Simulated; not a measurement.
# Mo6Sn2, a composed functional: a self-consistent calculation at fixed positions

Program: an electronic-structure code (development build), plane waves with its own PAW datasets. The cell is strained, with displaced atoms. It was generated, and needn't be a real material.

## Input

Lengths are in Å, energies in eV and positions fractional. Keys for the starting density, mixing and convergence are left out.

```yaml
crystal:
  lattice:
    - [5.136321, -0.000752, -0.003212]
    - [-0.000752, 5.126485, -0.002447]
    - [-0.003212, -0.002447, 5.142933]
  atoms:
    - { symbol: Mo, position: [0.250163, 0.983927, 0.515835] }
    - { symbol: Mo, position: [0.456823, 0.759981, 0.016758] }
    - { symbol: Mo, position: [0.77362, 0.034002, 0.516709] }
    - { symbol: Mo, position: [0.551194, 0.275642, 0.966648] }
    - { symbol: Mo, position: [0.971312, 0.485276, 0.734012] }
    - { symbol: Mo, position: [0.000937, 0.481683, 0.236781] }
    - { symbol: Sn, position: [0.957675, 0.021895, 0.011032] }
    - { symbol: Sn, position: [0.527929, 0.498559, 0.471717] }
kpoints:
  mp_grid: { grid: [4, 4, 4], shift: [0.0, 0.5, 0.0] }
magnetization:
  spin_polarized: false
scf:
  occupations: { method: fermi_dirac }
  lower_state_search: "off"
hamiltonian:
  pseudopotentials: { kind: paw }
  xc: { exchange: r2scan, correlation: pbesol }
basis:
  ecutwfc: 500
```

## Result

- Free energy: -41940.9840 eV per cell, -5242.6230 eV per atom (its zero depends on the PAW datasets)
- Energy extrapolated to zero smearing: -41940.8875 eV per cell
- Valence electrons: 112
- k-points at the start of the run: 32
- Spin: not polarised

Electrons near each atom are the smooth valence density's integral over a sphere (radii in Å: Mo 1.40, Sn 1.40). The spheres may overlap, only waves up to 11 Å⁻¹ are summed, and the values aren't ionic charges.

| Atom | Electrons |
|---|---|
| Mo 1 | 12.69 |
| Mo 2 | 12.70 |
| Mo 3 | 12.91 |
| Mo 4 | 12.93 |
| Mo 5 | 12.85 |
| Mo 6 | 12.84 |
| Sn 7 | 12.79 |
| Sn 8 | 12.71 |

Long-wave Fourier components of the smooth valence density, as its integral over the cell times exp(-iG·r), in electrons:

| h k l | d, Å | Re | Im |
|---|---|---|---|
| 0 0 1 | 5.143 | -0.23 | 0.66 |
| 1 0 0 | 5.136 | 2.26 | 7.35 |
| 0 1 0 | 5.127 | -1.40 | -5.14 |
| 1 0 -1 | 3.636 | 1.55 | 1.09 |
| 0 1 -1 | 3.632 | -2.81 | -2.48 |
| 1 0 1 | 3.632 | -2.78 | 1.28 |
| 0 1 1 | 3.629 | 2.57 | 2.58 |
| 1 -1 0 | 3.629 | -6.42 | 1.94 |
| 1 1 0 | 3.628 | 11.2 | -5.30 |
| 1 1 -1 | 2.967 | 3.01 | 2.91 |
| 1 -1 -1 | 2.965 | -6.56 | 6.61 |
| 1 -1 1 | 2.965 | 1.14 | 2.46 |
| 1 1 1 | 2.962 | 0.71 | 1.39 |
| 0 0 2 | 2.571 | 25.7 | -2.23 |

This state isn't known to be the ground state.
